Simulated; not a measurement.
# Mo2Se4, RPBE: a self-consistent calculation at fixed positions

Program: an electronic-structure code (development build), plane waves with its own PAW datasets. The cell is a known structure type with other elements put in, at an estimated volume. It was generated, and needn't be a real material.

## Input

Lengths are in Å, energies in eV and positions fractional. Keys for the starting density, mixing and convergence are left out.

```yaml
crystal:
  lattice:
    - [1.67148412, 2.89509631, 0.0]
    - [-1.67148412, 2.89509631, 0.0]
    - [0.0, 0.0, 13.05349816]
  atoms:
    - { symbol: Mo, position: [0.3333, 0.3334, 0.25] }
    - { symbol: Mo, position: [0.6666, 0.6667, 0.75] }
    - { symbol: Se, position: [0.3333, 0.3334, 0.621] }
    - { symbol: Se, position: [0.6666, 0.6667, 0.121] }
    - { symbol: Se, position: [0.3333, 0.3334, 0.879] }
    - { symbol: Se, position: [0.6667, 0.6667, 0.379] }
kpoints:
  mp_grid: { grid: [6, 6, 2], shift: [0.0, 0.0, 0.5] }
magnetization:
  spin_polarized: false
scf:
  occupations: { method: cold, width: 0.023 }
  lower_state_search: "off"
hamiltonian:
  pseudopotentials: { kind: paw }
  xc: rpbe
basis:
  ecutwfc: 420
```

## Result

- Free energy: -31830.3487 eV per cell, -5305.0581 eV per atom (its zero depends on the PAW datasets)
- Energy extrapolated to zero smearing: -31830.3487 eV per cell
- Valence electrons: 92
- k-points at the start of the run: 36
- Spin: not polarised

Electrons near each atom are the smooth valence density's integral over a sphere (radii in Å: Mo 1.40, Se 1.40). The spheres may overlap, only waves up to 11 Å⁻¹ are summed, and the values aren't ionic charges.

| Atom | Electrons |
|---|---|
| Mo 1 | 12.75 |
| Mo 2 | 12.75 |
| Se 3 | 15.13 |
| Se 4 | 15.13 |
| Se 5 | 15.13 |
| Se 6 | 15.13 |

Long-wave Fourier components of the smooth valence density, as its integral over the cell times exp(-iG·r), in electrons:

| h k l | d, Å | Re | Im |
|---|---|---|---|
| 0 0 2 | 6.527 | -21.3 | 0.00 |
| 0 0 4 | 3.263 | -28.8 | 0.00 |
| 1 1 0 | 2.895 | -28.7 | 0.00 |
| 0 1 0 | 2.895 | -28.7 | 0.01 |
| 1 0 0 | 2.895 | -28.7 | -0.01 |
| 1 1 1 | 2.826 | -12.5 | 0.00 |
| 1 1 -1 | 2.826 | 12.5 | -0.01 |
| 0 1 1 | 2.826 | 12.5 | 0.00 |
| 0 1 -1 | 2.826 | -12.5 | 0.00 |
| 1 0 1 | 2.826 | 12.5 | 0.00 |
| 1 0 -1 | 2.826 | -12.5 | 0.00 |
| 1 1 2 | 2.646 | 5.59 | -0.01 |
| 1 1 -2 | 2.646 | 5.59 | 0.01 |
| 0 1 2 | 2.646 | 5.59 | 0.00 |

This state isn't known to be the ground state.
